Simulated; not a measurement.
# Bi2PtO4Lu, PBE: a self-consistent calculation at fixed positions

Program: an electronic-structure code (development build), plane waves with its own PAW datasets. The cell is a known structure type with other elements put in, then strained and with its atoms displaced. It was generated, and needn't be a real material.

## Input

Lengths are in Å, energies in eV and positions fractional. Keys for the starting density, mixing and convergence are left out.

```yaml
crystal:
  lattice:
    - [3.688806, -0.018253, 0.015549]
    - [-0.018253, 3.692879, -5.5e-05]
    - [0.038334, -0.000136, 9.095204]
  atoms:
    - { symbol: Bi, position: [0.502541, 0.488033, 0.737465] }
    - { symbol: Bi, position: [0.500757, 0.502755, 0.255076] }
    - { symbol: Pt, position: [0.975202, 0.998666, 0.499359] }
    - { symbol: O, position: [0.490175, 0.992208, 0.863412] }
    - { symbol: O, position: [0.992433, 0.509712, 0.857707] }
    - { symbol: O, position: [0.51061, 0.993955, 0.136062] }
    - { symbol: O, position: [0.009195, 0.494173, 0.134911] }
    - { symbol: Lu, position: [0.989469, 0.98615, 0.993686] }
kpoints:
  mp_grid: { grid: [5, 5, 2], shift: [0.5, 0.5, 0.0] }
magnetization:
  spin_polarized: false
scf:
  occupations: { method: fermi_dirac }
  lower_state_search: "off"
hamiltonian:
  pseudopotentials: { kind: paw }
  xc: pbe
basis:
  ecutwfc: 420
```

## Result

- Free energy: -54319.0290 eV per cell, -6789.8786 eV per atom (its zero depends on the PAW datasets)
- Energy extrapolated to zero smearing: -54318.9829 eV per cell
- Valence electrons: 97
- k-points at the start of the run: 26
- Spin: not polarised

Electrons near each atom are the smooth valence density's integral over a sphere (radii in Å: Bi 1.40, Pt 1.40, O 0.95, Lu 1.40). The spheres may overlap, only waves up to 11 Å⁻¹ are summed, and the values aren't ionic charges.

| Atom | Electrons |
|---|---|
| Bi 1 | 12.91 |
| Bi 2 | 12.95 |
| Pt 3 | 16.66 |
| O 4 | 5.81 |
| O 5 | 5.82 |
| O 6 | 5.81 |
| O 7 | 5.81 |
| Lu 8 | 23.37 |

Long-wave Fourier components of the smooth valence density, as its integral over the cell times exp(-iG·r), in electrons:

| h k l | d, Å | Re | Im |
|---|---|---|---|
| 0 0 1 | 9.095 | 20.3 | 1.02 |
| 0 0 2 | 4.548 | 10.1 | 0.65 |
| 0 1 0 | 3.693 | 13.1 | 1.78 |
| 1 0 0 | 3.689 | 12.9 | 3.43 |
| 1 0 1 | 3.428 | 7.42 | 0.14 |
| 0 1 1 | 3.421 | 7.84 | 2.50 |
| 0 1 -1 | 3.421 | 7.17 | 1.30 |
| 1 0 -1 | 3.408 | 7.52 | -1.55 |
| 0 0 3 | 3.032 | -6.49 | 1.55 |
| 1 0 2 | 2.877 | 41.7 | 4.59 |
| 0 1 2 | 2.867 | 41.5 | 4.03 |
| 0 1 -2 | 2.867 | 42.9 | -0.28 |
| 1 0 -2 | 2.853 | 41.4 | 0.52 |
| 1 -1 0 | 2.623 | 22.2 | 0.86 |

This state isn't known to be the ground state.
